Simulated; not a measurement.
# V4C4O12, PBE +U: a self-consistent calculation at fixed positions

Program: an electronic-structure code (development build), plane waves with its own PAW datasets. The cell is a known structure type with other elements put in, at an estimated volume. It was generated, and needn't be a real material.

## Input

Lengths are in Å, energies in eV and positions fractional. Keys for the starting density, mixing and convergence are left out.

```yaml
crystal:
  lattice:
    - [2.18817116, 3.79002383, 0.0]
    - [6.56451347, -3.79002383, 0.0]
    - [-2.18817116, 1.26334161, 4.20194039]
  atoms:
    - { symbol: V, position: [0.0, 0.0, 0.0], spin: 2.0 }
    - { symbol: V, position: [0.5, 0.5, 0.0], spin: -2.0 }
    - { symbol: V, position: [0.0, 0.5, 0.5], spin: 2.0 }
    - { symbol: V, position: [0.5, 0.0, 0.5], spin: -2.0 }
    - { symbol: C, position: [0.0, 0.25, 0.75], spin: 0.0 }
    - { symbol: C, position: [0.5, 0.75, 0.75], spin: 0.0 }
    - { symbol: C, position: [0.0, 0.75, 0.25], spin: 0.0 }
    - { symbol: C, position: [0.5, 0.25, 0.25], spin: 0.0 }
    - { symbol: O, position: [0.1452, 0.3952, 0.75], spin: 0.0 }
    - { symbol: O, position: [0.6452, 0.8952, 0.75], spin: 0.0 }
    - { symbol: O, position: [0.1452, 0.1048, 0.75], spin: 0.0 }
    - { symbol: O, position: [0.6452, 0.6048, 0.75], spin: 0.0 }
    - { symbol: O, position: [0.2096, 0.75, 0.75], spin: 0.0 }
    - { symbol: O, position: [0.7096, 0.25, 0.75], spin: 0.0 }
    - { symbol: O, position: [0.3548, 0.1048, 0.25], spin: 0.0 }
    - { symbol: O, position: [0.8548, 0.6048, 0.25], spin: 0.0 }
    - { symbol: O, position: [0.3548, 0.3952, 0.25], spin: 0.0 }
    - { symbol: O, position: [0.8548, 0.8952, 0.25], spin: 0.0 }
    - { symbol: O, position: [0.2904, 0.75, 0.25], spin: 0.0 }
    - { symbol: O, position: [0.7904, 0.25, 0.25], spin: 0.0 }
kpoints:
  mp_grid: { grid: [4, 3, 4], shift: [0.5, 0.0, 0.0] }
magnetization:
  spin_polarized: true
scf:
  occupations: { method: fermi_dirac, width: 0.1104 }
hamiltonian:
  pseudopotentials: { kind: paw }
  xc: pbe
  hubbard:
    projectors: all-electron-ortho-atomic
    sites: [{ species: V, l: d, u_eff: 5.37 }]
basis:
  ecutwfc: 420
```

## Result

- Free energy: -19441.4969 eV per cell, -972.0748 eV per atom (its zero depends on the PAW datasets)
- Energy extrapolated to zero smearing: -19441.4967 eV per cell
- Valence electrons: 140
- k-points at the start of the run: 14
- Spin: collinear
- Total spin moment of the cell: about 0.0 μB

Electrons near each atom are the smooth valence density's integral over a sphere (radii in Å: V 1.40, C 1.06, O 0.95). The spheres may overlap, only waves up to 11 Å⁻¹ are summed, and the values aren't ionic charges. The spin moments are the program's own, from other spheres that don't overlap.

| Atom | Electrons | Spin moment, μB |
|---|---|---|
| V 1 | 14.18 | 1.95 |
| V 2 | 14.18 | -1.95 |
| V 3 | 14.18 | 1.95 |
| V 4 | 14.18 | -1.95 |
| C 5 | 6.22 | -0.02 |
| C 6 | 6.22 | 0.02 |
| C 7 | 6.22 | -0.02 |
| C 8 | 6.22 | 0.02 |
| O 9 | 6.20 | -0.01 |
| O 10 | 6.20 | 0.01 |
| O 11 | 6.20 | -0.01 |
| O 12 | 6.20 | 0.01 |
| O 13 | 6.20 | -0.02 |
| O 14 | 6.20 | 0.02 |
| O 15 | 6.20 | 0.01 |
| O 16 | 6.20 | -0.01 |
| O 17 | 6.20 | 0.01 |
| O 18 | 6.20 | -0.01 |
| O 19 | 6.20 | 0.02 |
| O 20 | 6.20 | -0.02 |

Long-wave Fourier components of the smooth valence density, as its integral over the cell times exp(-iG·r), in electrons:

| h k l | d, Å | Re | Im |
|---|---|---|---|
| 1 -1 1 | 3.248 | 17.5 | 0.00 |
| 1 1 -1 | 3.248 | 17.5 | 0.00 |
| 0 2 0 | 3.248 | 17.5 | 0.00 |
| 0 2 -2 | 2.423 | 42.4 | 0.00 |
| 1 1 1 | 2.423 | 42.4 | 0.00 |
| 1 -1 -1 | 2.423 | 42.4 | 0.00 |
| 2 0 0 | 2.188 | 12.2 | 0.00 |
| 1 3 -1 | 2.188 | 12.2 | 0.00 |
| 1 -3 1 | 2.188 | 12.2 | 0.00 |
| 0 0 2 | 2.101 | -19.5 | 0.00 |
| 2 0 1 | 1.941 | 28.7 | 0.00 |
| 2 0 -1 | 1.941 | -28.7 | 0.00 |
| 1 -3 2 | 1.941 | -28.7 | 0.00 |
| 1 3 -2 | 1.941 | 28.7 | 0.00 |

This state isn't known to be the ground state.
